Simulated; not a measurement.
# Ag4Na2, PBE: a self-consistent calculation at fixed positions

Program: an electronic-structure code (development build), plane waves with its own PAW datasets. The cell is strained, with displaced atoms. It was generated, and needn't be a real material.

## Input

Lengths are in Å, energies in eV and positions fractional. Keys for the starting density, mixing and convergence are left out.

```yaml
crystal:
  lattice:
    - [0.009786, 4.014861, 4.105086]
    - [3.982698, 0.019626, 4.095245]
    - [4.019611, 4.041934, -0.017287]
  atoms:
    - { symbol: Ag, position: [0.634711, 0.61987, 0.641803] }
    - { symbol: Ag, position: [0.121851, 0.635423, 0.631639] }
    - { symbol: Ag, position: [0.604082, 0.648354, 0.100516] }
    - { symbol: Ag, position: [0.644237, 0.056238, 0.67374] }
    - { symbol: Na, position: [0.983667, 0.030296, 0.954232] }
    - { symbol: Na, position: [0.226762, 0.271262, 0.237358] }
kpoints:
  mp_grid: { grid: [4, 4, 4], shift: [0.0, 0.5, 0.0] }
magnetization:
  spin_polarized: false
scf:
  occupations: { method: fermi_dirac }
  lower_state_search: "off"
hamiltonian:
  pseudopotentials: { kind: paw }
  xc: pbe
basis:
  ecutwfc: 420
```

## Result

- Free energy: -33334.6681 eV per cell, -5555.7780 eV per atom (its zero depends on the PAW datasets)
- Energy extrapolated to zero smearing: -33334.6417 eV per cell
- Valence electrons: 94
- k-points at the start of the run: 32
- Spin: not polarised

Electrons near each atom are the smooth valence density's integral over a sphere (radii in Å: Ag 1.40, Na 1.40). The spheres may overlap, only waves up to 11 Å⁻¹ are summed, and the values aren't ionic charges.

| Atom | Electrons |
|---|---|
| Ag 1 | 18.09 |
| Ag 2 | 18.08 |
| Ag 3 | 18.16 |
| Ag 4 | 18.21 |
| Na 5 | 8.29 |
| Na 6 | 8.25 |

Long-wave Fourier components of the smooth valence density, as its integral over the cell times exp(-iG·r), in electrons:

| h k l | d, Å | Re | Im |
|---|---|---|---|
| 0 0 1 | 4.697 | -7.28 | 23.3 |
| 1 1 1 | 4.670 | -13.5 | -15.4 |
| 1 0 0 | 4.654 | -12.7 | 16.2 |
| 0 1 0 | 4.639 | -10.1 | 20.9 |
| 1 1 0 | 4.109 | -4.61 | -1.48 |
| 1 0 1 | 4.018 | -12.9 | 2.11 |
| 0 1 1 | 3.996 | -4.69 | 1.11 |
| 0 1 -1 | 2.875 | 15.8 | -7.59 |
| 1 0 -1 | 2.874 | 12.7 | 1.56 |
| 2 1 1 | 2.870 | 12.3 | 8.51 |
| 1 2 1 | 2.855 | 14.1 | -6.06 |
| 1 1 2 | 2.850 | 12.4 | -1.63 |
| 1 -1 0 | 2.817 | 13.7 | 11.1 |
| 1 1 -1 | 2.475 | 21.4 | -19.5 |

This state isn't known to be the ground state.
